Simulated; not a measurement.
# Al12Sr3, a composed functional: a self-consistent calculation at fixed positions

Program: an electronic-structure code (development build), plane waves with its own PAW datasets. The cell is a slab in vacuum. It was generated, and needn't be a real material.

## Input

Lengths are in Å, energies in eV and positions fractional. Keys for the starting density, mixing and convergence are left out.

```yaml
crystal:
  lattice:
    - [4.579392, 0.0, 0.0]
    - [0.159373, -4.622375, 0.0]
    - [0.0, 0.0, 26.189857]
  atoms:
    - { symbol: Al, position: [0.330721, 0.837923, 0.030146] }
    - { symbol: Al, position: [0.824126, 0.338811, 0.250942] }
    - { symbol: Al, position: [0.280935, 0.871098, 0.47149] }
    - { symbol: Al, position: [0.844038, 0.32106, 0.027844] }
    - { symbol: Al, position: [0.313602, 0.837159, 0.250135] }
    - { symbol: Al, position: [0.792618, 0.347059, 0.471693] }
    - { symbol: Al, position: [0.818024, 0.826121, 0.19073] }
    - { symbol: Al, position: [0.309681, 0.362915, 0.40946] }
    - { symbol: Al, position: [0.774879, 0.898545, 0.627954] }
    - { symbol: Al, position: [0.81759, 0.845567, 0.092973] }
    - { symbol: Al, position: [0.302742, 0.359322, 0.312167] }
    - { symbol: Al, position: [0.769815, 0.877126, 0.539386] }
    - { symbol: Sr, position: [0.316759, 0.360193, 0.143736] }
    - { symbol: Sr, position: [0.813848, 0.868533, 0.361563] }
    - { symbol: Sr, position: [0.293114, 0.387808, 0.583389] }
kpoints:
  mp_grid: { grid: [4, 4, 1], shift: [0.5, 0.0, 0.0] }
magnetization:
  spin_polarized: false
scf:
  occupations: { method: fermi_dirac }
  lower_state_search: "off"
hamiltonian:
  pseudopotentials: { kind: paw }
  xc: { exchange: { slater: 0.64, b88: 0.36 }, correlation: pbe }
basis:
  ecutwfc: 420
```

## Result

- Free energy: -16540.9726 eV per cell, -1102.7315 eV per atom (its zero depends on the PAW datasets)
- Energy extrapolated to zero smearing: -16540.8319 eV per cell
- Valence electrons: 66
- k-points at the start of the run: 8
- Spin: not polarised

Electrons near each atom are the smooth valence density's integral over a sphere (radii in Å: Al 1.40, Sr 1.40). The spheres may overlap, only waves up to 11 Å⁻¹ are summed, and the values aren't ionic charges.

| Atom | Electrons |
|---|---|
| Al 1 | 1.69 |
| Al 2 | 1.88 |
| Al 3 | 1.83 |
| Al 4 | 1.67 |
| Al 5 | 1.89 |
| Al 6 | 1.83 |
| Al 7 | 2.04 |
| Al 8 | 2.01 |
| Al 9 | 1.86 |
| Al 10 | 1.99 |
| Al 11 | 2.02 |
| Al 12 | 2.08 |
| Sr 13 | 8.01 |
| Sr 14 | 8.01 |
| Sr 15 | 8.00 |

Long-wave Fourier components of the smooth valence density, as its integral over the cell times exp(-iG·r), in electrons:

| h k l | d, Å | Re | Im |
|---|---|---|---|
| 0 0 1 | 26.190 | -13.8 | -24.1 |
| 0 0 2 | 13.095 | 6.28 | -12.1 |
| 0 0 3 | 8.730 | -0.50 | 0.98 |
| 0 0 4 | 6.548 | -12.0 | -7.74 |
| 0 0 5 | 5.238 | 7.91 | 9.51 |
| 0 1 0 | 4.622 | -2.65 | -2.57 |
| 1 0 0 | 4.577 | -0.99 | -3.68 |
| 0 1 1 | 4.552 | 0.27 | -2.60 |
| 0 1 -1 | 4.552 | -2.21 | -0.01 |
| 1 0 1 | 4.508 | 0.83 | -2.23 |
| 1 0 -1 | 4.508 | -2.43 | -0.54 |
| 0 0 6 | 4.365 | -0.12 | -0.81 |
| 0 1 2 | 4.359 | -9.28 | 7.22 |
| 0 1 -2 | 4.359 | 7.25 | -9.73 |

This state isn't known to be the ground state.
